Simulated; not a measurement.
# P4Ir2Nd2, r2SCAN: a self-consistent calculation at fixed positions

Program: an electronic-structure code (development build), plane waves with its own PAW datasets. The cell is a known structure type with other elements put in, then strained and with its atoms displaced. It was generated, and needn't be a real material.

## Input

Lengths are in Å, energies in eV and positions fractional. Keys for the starting density, mixing and convergence are left out.

```yaml
crystal:
  lattice:
    - [3.909724, -0.001302, -0.006368]
    - [-0.001315, 3.913964, 0.028798]
    - [-0.016668, 0.074641, 10.173202]
  atoms:
    - { symbol: P, position: [0.24523, 0.25652, 0.171027] }
    - { symbol: P, position: [0.763936, 0.741496, 0.819556] }
    - { symbol: Ir, position: [0.238375, 0.739403, 0.015549] }
    - { symbol: Ir, position: [0.761317, 0.278156, 0.993754] }
    - { symbol: Nd, position: [0.253107, 0.27724, 0.725589] }
    - { symbol: Nd, position: [0.743024, 0.759781, 0.270024] }
    - { symbol: P, position: [0.233595, 0.747645, 0.49051] }
    - { symbol: P, position: [0.729447, 0.23624, 0.49641] }
kpoints:
  mp_grid: { grid: [5, 5, 2], shift: [0.0, 0.5, 0.5] }
magnetization:
  spin_polarized: false
scf:
  occupations: { method: gaussian, width: 0.0115 }
  lower_state_search: standard
hamiltonian:
  pseudopotentials: { kind: paw }
  xc: r2scan
basis:
  ecutwfc: 500
```

## Result

- Free energy: -41625.3297 eV per cell, -5203.1662 eV per atom (its zero depends on the PAW datasets)
- Energy extrapolated to zero smearing: -41625.3289 eV per cell
- Valence electrons: 82
- k-points at the start of the run: 25
- Spin: not polarised

Electrons near each atom are the smooth valence density's integral over a sphere (radii in Å: P 1.39, Ir 1.40, Nd 1.40). The spheres may overlap, only waves up to 11 Å⁻¹ are summed, and the values aren't ionic charges.

| Atom | Electrons |
|---|---|
| P 1 | 4.71 |
| P 2 | 4.58 |
| Ir 3 | 15.98 |
| Ir 4 | 15.96 |
| Nd 5 | 11.54 |
| Nd 6 | 11.56 |
| P 7 | 4.32 |
| P 8 | 4.31 |

Long-wave Fourier components of the smooth valence density, as its integral over the cell times exp(-iG·r), in electrons:

| h k l | d, Å | Re | Im |
|---|---|---|---|
| 0 0 1 | 10.172 | 23.6 | -1.24 |
| 0 0 2 | 5.086 | 10.5 | -1.83 |
| 0 1 0 | 3.914 | -4.02 | 0.32 |
| 1 0 0 | 3.910 | 1.48 | 0.01 |
| 0 1 1 | 3.671 | 10.2 | -1.75 |
| 1 0 -1 | 3.653 | -7.90 | -0.13 |
| 1 0 1 | 3.646 | 11.8 | 0.42 |
| 0 1 -1 | 3.635 | -16.1 | 2.10 |
| 0 0 3 | 3.391 | 19.0 | -2.64 |
| 0 1 2 | 3.124 | -5.57 | 0.04 |
| 1 0 -2 | 3.105 | 11.1 | -0.07 |
| 1 0 2 | 3.095 | -7.63 | -0.12 |
| 0 1 -2 | 3.080 | 2.33 | -0.83 |
| 1 -1 0 | 2.767 | -6.74 | 0.18 |

This state isn't known to be the ground state.
